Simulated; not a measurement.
# K3Br3, PBE: a self-consistent calculation at fixed positions

Program: an electronic-structure code (development build), plane waves with its own PAW datasets. The cell is strained, with displaced atoms. It was generated, and needn't be a real material.

## Input

Lengths are in Å, energies in eV and positions fractional. Keys for the starting density, mixing and convergence are left out.

```yaml
crystal:
  lattice:
    - [2.369559, 4.037436, -0.018701]
    - [-4.681236, -0.03343, 0.056093]
    - [-0.154139, 0.029653, 12.55064]
  atoms:
    - { symbol: K, position: [0.98839, 0.96074, 0.43727] }
    - { symbol: K, position: [0.948488, 0.983783, 0.768278] }
    - { symbol: K, position: [0.002517, 0.008472, 0.085396] }
    - { symbol: Br, position: [0.642304, 0.263267, 0.606923] }
    - { symbol: Br, position: [0.709721, 0.297973, 0.936411] }
    - { symbol: Br, position: [0.643213, 0.313581, 0.262734] }
kpoints:
  mp_grid: { grid: [5, 5, 2], shift: [0.5, 0.5, 0.5] }
magnetization:
  spin_polarized: false
scf:
  occupations: { method: gaussian, width: 0.0436 }
  lower_state_search: "off"
hamiltonian:
  pseudopotentials: { kind: paw }
  xc: pbe
basis:
  ecutwfc: 420
```

## Result

- Free energy: -12973.0247 eV per cell, -2162.1708 eV per atom (its zero depends on the PAW datasets)
- Energy extrapolated to zero smearing: -12973.0247 eV per cell
- Valence electrons: 48
- k-points at the start of the run: 25
- Spin: not polarised

Electrons near each atom are the smooth valence density's integral over a sphere (radii in Å: K 1.40, Br 1.40). The spheres may overlap, only waves up to 11 Å⁻¹ are summed, and the values aren't ionic charges.

| Atom | Electrons |
|---|---|
| K 1 | 7.80 |
| K 2 | 7.82 |
| K 3 | 7.82 |
| Br 4 | 6.09 |
| Br 5 | 6.11 |
| Br 6 | 6.08 |

Long-wave Fourier components of the smooth valence density, as its integral over the cell times exp(-iG·r), in electrons:

| h k l | d, Å | Re | Im |
|---|---|---|---|
| 0 0 1 | 12.548 | 0.83 | 0.91 |
| 0 0 2 | 6.274 | 1.13 | -0.16 |
| 0 0 3 | 4.183 | -0.02 | -5.24 |
| 1 -1 0 | 4.070 | 9.35 | -8.88 |
| 1 0 0 | 4.020 | 11.8 | 13.6 |
| 0 1 0 | 4.019 | 15.1 | -10.9 |
| 1 -1 -1 | 3.893 | 2.27 | 2.69 |
| 0 1 1 | 3.854 | -0.17 | -0.11 |
| 1 -1 1 | 3.851 | -3.02 | 1.04 |
| 1 0 1 | 3.834 | -0.55 | 1.51 |
| 1 0 -1 | 3.823 | 3.75 | -0.20 |
| 0 1 -1 | 3.802 | -0.38 | -3.24 |
| 1 -1 -2 | 3.444 | 0.18 | -0.85 |
| 0 1 2 | 3.421 | -0.20 | -0.18 |

This state isn't known to be the ground state.
